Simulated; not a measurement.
# O8Li2Fe2P2, r2SCAN +U: a self-consistent calculation at fixed positions

Program: an electronic-structure code (development build), plane waves with its own PAW datasets. The cell is strained, with displaced atoms. It was generated, and needn't be a real material.

## Input

Lengths are in Å, energies in eV and positions fractional. Keys for the starting density, mixing and convergence are left out.

```yaml
crystal:
  lattice:
    - [2.695371, 4.088689, -0.026803]
    - [2.651795, -4.05954, -0.031019]
    - [0.064473, -0.003145, -6.081825]
  atoms:
    - { symbol: O, position: [0.70755, 0.739472, 0.748963] }
    - { symbol: O, position: [0.307387, 0.246278, 0.245848] }
    - { symbol: O, position: [0.768077, 0.71239, 0.274297] }
    - { symbol: O, position: [0.244739, 0.298705, 0.763199] }
    - { symbol: Li, position: [0.688329, 0.311736, 0.7576] }
    - { symbol: Li, position: [0.310218, 0.65733, 0.244549] }
    - { symbol: Fe, position: [0.992051, 0.002822, 0.992854] }
    - { symbol: Fe, position: [0.999202, 0.014028, 0.496209] }
    - { symbol: P, position: [0.346825, 0.61717, 0.754995] }
    - { symbol: P, position: [0.648102, 0.353485, 0.25318] }
    - { symbol: O, position: [0.248228, 0.761516, 0.972846] }
    - { symbol: O, position: [0.72685, 0.242199, 0.461024] }
    - { symbol: O, position: [0.740567, 0.255374, 0.045629] }
    - { symbol: O, position: [0.263068, 0.781889, 0.538417] }
kpoints:
  mp_grid: { grid: [4, 4, 3], shift: [0.0, 0.0, 0.5] }
magnetization:
  spin_polarized: false
scf:
  occupations: { method: fermi_dirac, width: 0.1304 }
  lower_state_search: "off"
hamiltonian:
  pseudopotentials: { kind: paw }
  xc: r2scan
  hubbard:
    projectors: all-electron-ortho-atomic
    sites:
      - { species: Fe, l: d, u_eff: 5.22 }
      - { species: O, l: p, u_eff: 5.86 }
basis:
  ecutwfc: 500
```

## Result

- Free energy: -15436.2807 eV per cell, -1102.5915 eV per atom (its zero depends on the PAW datasets)
- Energy extrapolated to zero smearing: -15436.2807 eV per cell
- Valence electrons: 96
- k-points at the start of the run: 26
- Spin: not polarised

Electrons near each atom are the smooth valence density's integral over a sphere (radii in Å: O 0.95, Li 1.40, Fe 1.40, P 1.39). The spheres may overlap, only waves up to 11 Å⁻¹ are summed, and the values aren't ionic charges.

| Atom | Electrons |
|---|---|
| O 1 | 5.94 |
| O 2 | 6.04 |
| O 3 | 5.97 |
| O 4 | 6.15 |
| Li 5 | 3.84 |
| Li 6 | 3.87 |
| Fe 7 | 15.51 |
| Fe 8 | 15.57 |
| P 9 | 8.81 |
| P 10 | 10.01 |
| O 11 | 5.91 |
| O 12 | 6.09 |
| O 13 | 6.08 |
| O 14 | 5.88 |

Eigenvalues of the Hubbard occupation matrices (for one spin):

- O 1 2p: 0.78 0.91 0.93
- O 2 2p: 0.81 0.91 0.93
- O 3 2p: 0.79 0.91 0.93
- O 4 2p: 0.82 0.90 0.91
- Fe 7 3d: 0.08 0.09 1.00 1.00 1.00
- Fe 8 3d: 0.08 0.10 1.00 1.00 1.00
- O 11 2p: 0.76 0.92 0.94
- O 12 2p: 0.81 0.90 0.93
- O 13 2p: 0.81 0.91 0.93
- O 14 2p: 0.75 0.92 0.93

Long-wave Fourier components of the smooth valence density, as its integral over the cell times exp(-iG·r), in electrons:

| h k l | d, Å | Re | Im |
|---|---|---|---|
| 0 0 1 | 6.081 | -0.06 | -0.39 |
| 1 0 0 | 4.492 | 17.7 | 0.79 |
| 0 1 0 | 4.448 | 19.3 | -1.85 |
| 1 -1 0 | 4.074 | 20.8 | -0.69 |
| 1 0 1 | 3.643 | 5.23 | -0.44 |
| 0 1 1 | 3.622 | -5.57 | -0.34 |
| 1 0 -1 | 3.584 | -3.80 | -1.50 |
| 0 1 -1 | 3.559 | 3.44 | -0.06 |
| 1 -1 -1 | 3.386 | 6.19 | -0.81 |
| 1 -1 1 | 3.383 | -6.90 | 1.41 |
| 0 0 2 | 3.040 | 14.5 | 2.70 |
| 1 1 0 | 2.673 | 27.0 | 0.22 |
| 1 0 2 | 2.538 | 22.6 | 1.88 |
| 0 1 2 | 2.532 | 26.3 | 0.30 |

This state isn't known to be the ground state.
